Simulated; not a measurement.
# Cr2Cl4, r2SCAN +U: a self-consistent calculation at fixed positions

Program: an electronic-structure code (development build), plane waves with its own PAW datasets. The cell is strained, with displaced atoms. It was generated, and needn't be a real material.

## Input

Lengths are in Å, energies in eV and positions fractional. Keys for the starting density, mixing and convergence are left out.

```yaml
crystal:
  lattice:
    - [6.637602, -0.021904, 0.005456]
    - [-0.019707, 5.863651, 0.009852]
    - [0.002868, 0.005755, 3.483813]
  atoms:
    - { symbol: Cr, position: [0.001735, 0.011075, 0.986352], spin: 3.0 }
    - { symbol: Cr, position: [0.502133, 0.499785, 0.509309], spin: 3.0 }
    - { symbol: Cl, position: [0.3652, 0.263124, 0.994441] }
    - { symbol: Cl, position: [0.646563, 0.731107, 0.993882] }
    - { symbol: Cl, position: [0.863265, 0.235368, 0.501012] }
    - { symbol: Cl, position: [0.139439, 0.76786, 0.506117] }
kpoints:
  mp_grid: { grid: [3, 3, 5], shift: [0.5, 0.0, 0.0] }
magnetization:
  spin_polarized: true
scf:
  occupations: { method: fermi_dirac }
hamiltonian:
  pseudopotentials: { kind: paw }
  xc: r2scan
  hubbard:
    projectors: all-electron-ortho-atomic
    sites: [{ species: Cr, l: d, u_eff: 2.44 }]
    double_counting: amf
basis:
  ecutwfc: 500
```

## Result

- Free energy: -11109.3940 eV per cell, -1851.5657 eV per atom (its zero depends on the PAW datasets)
- Energy extrapolated to zero smearing: -11109.3940 eV per cell
- Valence electrons: 56
- k-points at the start of the run: 23
- Spin: collinear, with every site's spin moment under 0.01 μB

Electrons near each atom are the smooth valence density's integral over a sphere (radii in Å: Cr 1.40, Cl 1.28). The spheres may overlap, only waves up to 11 Å⁻¹ are summed, and the values aren't ionic charges.

| Atom | Electrons |
|---|---|
| Cr 1 | 13.00 |
| Cr 2 | 12.98 |
| Cl 3 | 6.30 |
| Cl 4 | 6.30 |
| Cl 5 | 6.31 |
| Cl 6 | 6.28 |

Long-wave Fourier components of the smooth valence density, as the integral over the cell of the density times exp(-iG·r), in electrons:

| h k l | d, Å | Re | Im |
|---|---|---|---|
| 1 0 0 | 6.638 | 0.16 | 0.25 |
| 0 1 0 | 5.864 | -0.01 | -0.88 |
| 1 -1 0 | 4.409 | 23.7 | 0.01 |
| 1 1 0 | 4.380 | 23.5 | -1.05 |
| 0 0 1 | 3.484 | -0.02 | 1.99 |
| 2 0 0 | 3.319 | 17.0 | -0.35 |
| 1 0 1 | 3.087 | 9.57 | 0.17 |
| 1 0 -1 | 3.083 | 9.41 | -0.22 |
| 0 1 1 | 2.999 | 17.0 | -0.39 |
| 0 1 -1 | 2.991 | 17.1 | -0.88 |
| 0 2 0 | 2.932 | 5.10 | -1.36 |
| 2 -1 0 | 2.897 | -13.0 | 1.33 |
| 2 1 0 | 2.880 | 12.9 | -1.14 |
| 1 -1 -1 | 2.735 | 9.15 | -1.00 |

This state isn't known to be the ground state.
